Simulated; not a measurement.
# S2K2Rb2, Hartree-Fock: a self-consistent calculation at fixed positions

Program: an electronic-structure code (development build), plane waves with its own PAW datasets. The cell is a known structure type with other elements put in, then strained and with its atoms displaced. It was generated, and needn't be a real material. It carries a charge of -2 e.

## Input

Lengths are in Å, energies in eV and positions fractional. Keys for the starting density, mixing and convergence are left out.

```yaml
crystal:
  lattice:
    - [5.242021, 0.030449, 0.04572]
    - [0.030449, 5.266916, 0.048506]
    - [0.074503, 0.079043, 8.456268]
  atoms:
    - { symbol: S, position: [0.262568, 0.257701, 0.213266] }
    - { symbol: S, position: [0.75763, 0.755381, 0.725037] }
    - { symbol: K, position: [0.771345, 0.179804, 0.984834] }
    - { symbol: K, position: [0.238663, 0.805511, 0.934848] }
    - { symbol: Rb, position: [0.217978, 0.241516, 0.64665] }
    - { symbol: Rb, position: [0.740173, 0.771093, 0.368908] }
kpoints:
  mp_grid: { grid: [2, 2, 2], shift: [0, 0, 0] }
magnetization:
  spin_polarized: false
scf:
  occupations: { method: gaussian, width: 0.2271 }
hamiltonian:
  pseudopotentials: { kind: paw }
  xc: hf
total_charge: -2
basis:
  ecutwfc: 420
```

## Result

The hybrid ran on the mesh above. Its free energy and density were then corrected to a 4×4×2 mesh, by adding the change that a PBE run showed between the two meshes.

- Free energy: -11265.3789 eV per cell, -1877.5631 eV per atom (its zero depends on the PAW datasets)
- Valence electrons: 50
- k-points at the start of the run: 8
- Spin: not polarised

Electrons near each atom are the smooth valence density's integral over a sphere (radii in Å: S 1.32, K 1.40, Rb 1.40). The spheres may overlap, only waves up to 11 Å⁻¹ are summed, and the values aren't ionic charges.

| Atom | Electrons |
|---|---|
| S 1 | 5.28 |
| S 2 | 5.37 |
| K 3 | 7.89 |
| K 4 | 7.90 |
| Rb 5 | 7.50 |
| Rb 6 | 7.50 |

Long-wave Fourier components of the smooth valence density, as the integral over the cell of the density times exp(-iG·r), in electrons:

| h k l | d, Å | Re | Im |
|---|---|---|---|
| 0 0 1 | 8.454 | 5.95 | 4.49 |
| 0 1 0 | 5.266 | 6.49 | 0.22 |
| 1 0 0 | 5.241 | 2.26 | 0.13 |
| 0 1 1 | 4.507 | 2.48 | -1.19 |
| 1 0 1 | 4.490 | 3.09 | 0.26 |
| 0 1 -1 | 4.433 | 5.34 | -3.50 |
| 1 0 -1 | 4.420 | -1.45 | -3.80 |
| 0 0 2 | 4.227 | 0.65 | 2.79 |
| 1 1 0 | 3.736 | -6.63 | 0.07 |
| 1 -1 0 | 3.694 | 7.43 | 2.35 |
| 1 1 1 | 3.450 | 17.9 | 3.23 |
| 1 -1 -1 | 3.386 | -15.7 | 1.91 |
| 1 1 -1 | 3.386 | 14.1 | -1.54 |
| 1 -1 1 | 3.384 | -14.5 | -2.23 |

This state isn't known to be the ground state.
